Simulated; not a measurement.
# K4I2P2, r2SCAN: a self-consistent calculation at fixed positions

Program: an electronic-structure code (development build), plane waves with its own PAW datasets. The cell is a known structure type with other elements put in, at an estimated volume. It was generated, and needn't be a real material.

## Input

Lengths are in Å, energies in eV and positions fractional. Keys for the starting density, mixing and convergence are left out.

```yaml
crystal:
  lattice:
    - [5.419964, 4.303784, 0.0]
    - [5.419964, -4.303784, 0.0]
    - [0.0, 0.0, -6.52057]
  atoms:
    - { symbol: K, position: [0.6822, 0.9744, 0.76] }
    - { symbol: K, position: [0.3178, 0.0256, 0.26] }
    - { symbol: K, position: [0.9744, 0.6822, 0.24] }
    - { symbol: K, position: [0.0256, 0.3178, 0.74] }
    - { symbol: I, position: [0.5023, 0.5023, 0.0] }
    - { symbol: I, position: [0.4977, 0.4977, 0.5] }
    - { symbol: P, position: [0.237, 0.763, 0.75] }
    - { symbol: P, position: [0.763, 0.237, 0.25] }
kpoints:
  mp_grid: { grid: [3, 3, 3], shift: [0.0, 0.0, 0.0] }
magnetization:
  spin_polarized: false
scf:
  occupations: { method: methfessel_paxton, width: 0.0724 }
  lower_state_search: "off"
hamiltonian:
  pseudopotentials: { kind: paw }
  xc: r2scan
basis:
  ecutwfc: 500
```

## Result

- Free energy: -22746.7987 eV per cell, -2843.3498 eV per atom (its zero depends on the PAW datasets)
- Energy extrapolated to zero smearing: -22746.7987 eV per cell
- Valence electrons: 80
- k-points at the start of the run: 8
- Spin: not polarised

Electrons near each atom are the smooth valence density's integral over a sphere (radii in Å: K 1.40, I 1.40, P 1.39). The spheres may overlap, only waves up to 11 Å⁻¹ are summed, and the values aren't ionic charges.

| Atom | Electrons |
|---|---|
| K 1 | 7.79 |
| K 2 | 7.79 |
| K 3 | 7.79 |
| K 4 | 7.79 |
| I 5 | 15.09 |
| I 6 | 15.09 |
| P 7 | 4.21 |
| P 8 | 4.21 |

Long-wave Fourier components of the smooth valence density, as its integral over the cell times exp(-iG·r), in electrons:

| h k l | d, Å | Re | Im |
|---|---|---|---|
| 0 1 0 | 6.741 | -20.7 | 0.00 |
| 1 0 0 | 6.741 | -20.7 | 0.00 |
| 1 1 0 | 5.420 | 20.5 | 0.00 |
| 1 0 1 | 4.687 | -3.08 | 1.30 |
| 1 0 -1 | 4.687 | 3.08 | 1.30 |
| 0 1 1 | 4.687 | 3.08 | 1.30 |
| 0 1 -1 | 4.687 | -3.08 | 1.30 |
| 1 -1 0 | 4.304 | 12.7 | 0.00 |
| 1 1 1 | 4.168 | 0.00 | 0.59 |
| 1 1 -1 | 4.168 | 0.00 | 0.59 |
| 1 -1 1 | 3.592 | -21.1 | 0.00 |
| 1 -1 -1 | 3.592 | 21.1 | 0.00 |
| 0 2 0 | 3.370 | 21.1 | 0.00 |
| 2 0 0 | 3.370 | 21.1 | 0.00 |

This state isn't known to be the ground state.
